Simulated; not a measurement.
# ReSe, PBE with spin-orbit coupling: a self-consistent calculation at fixed positions

Program: an electronic-structure code (development build), plane waves with its own PAW datasets. The cell is a known structure type with other elements put in, then strained and with its atoms displaced. It was generated, and needn't be a real material.

## Input

Lengths are in Å, energies in eV and positions fractional. Keys for the starting density, mixing and convergence are left out.

```yaml
crystal:
  lattice:
    - [0.001032, 2.762709, 2.770352]
    - [2.732682, 0.021062, 2.750322]
    - [2.757343, 2.76734, -0.003599]
  atoms:
    - { symbol: Re, position: [0.97513, 0.996641, 0.999925] }
    - { symbol: Se, position: [0.245898, 0.283325, 0.231742] }
kpoints:
  mp_grid: { grid: [6, 6, 6], shift: [0.0, 0.5, 0.5] }
magnetization:
  noncollinear: true
  spin_orbit: true
scf:
  occupations: { method: fermi_dirac, width: 0.0759 }
hamiltonian:
  pseudopotentials: { kind: paw_fr }
  xc: pbe
basis:
  ecutwfc: 420
```

## Result

- Free energy: -16362.2095 eV per cell, -8181.1048 eV per atom (its zero depends on the PAW datasets)
- Energy extrapolated to zero smearing: -16362.1914 eV per cell
- Valence electrons: 31
- k-points at the start of the run: 108
- Spin: spinor wavefunctions, with every site's spin moment under 0.01 μB

Electrons near each atom are the smooth valence density's integral over a sphere (radii in Å: Re 1.40, Se 1.40). The spheres may overlap, only waves up to 11 Å⁻¹ are summed, and the values aren't ionic charges.

| Atom | Electrons |
|---|---|
| Re 1 | 13.88 |
| Se 2 | 15.73 |

Long-wave Fourier components of the smooth valence density, as its integral over the cell times exp(-iG·r), in electrons:

| h k l | d, Å | Re | Im |
|---|---|---|---|
| 0 0 1 | 3.192 | 10.1 | -11.2 |
| 1 1 1 | 3.187 | 9.38 | 12.8 |
| 1 0 0 | 3.185 | 8.93 | -9.88 |
| 0 1 0 | 3.154 | 6.34 | -10.7 |
| 1 1 0 | 2.762 | -2.66 | 3.23 |
| 1 0 1 | 2.754 | -2.70 | -0.27 |
| 0 1 1 | 2.744 | -2.67 | 1.14 |
| 2 1 1 | 1.956 | 11.8 | 1.10 |
| 1 0 -1 | 1.955 | 11.9 | 0.00 |
| 1 1 2 | 1.953 | 12.0 | 1.13 |
| 0 1 -1 | 1.944 | 11.5 | -2.33 |
| 1 2 1 | 1.938 | 11.5 | -1.23 |
| 1 -1 0 | 1.935 | 11.5 | 2.33 |
| 2 1 0 | 1.669 | 3.94 | 7.28 |

This state isn't known to be the ground state.
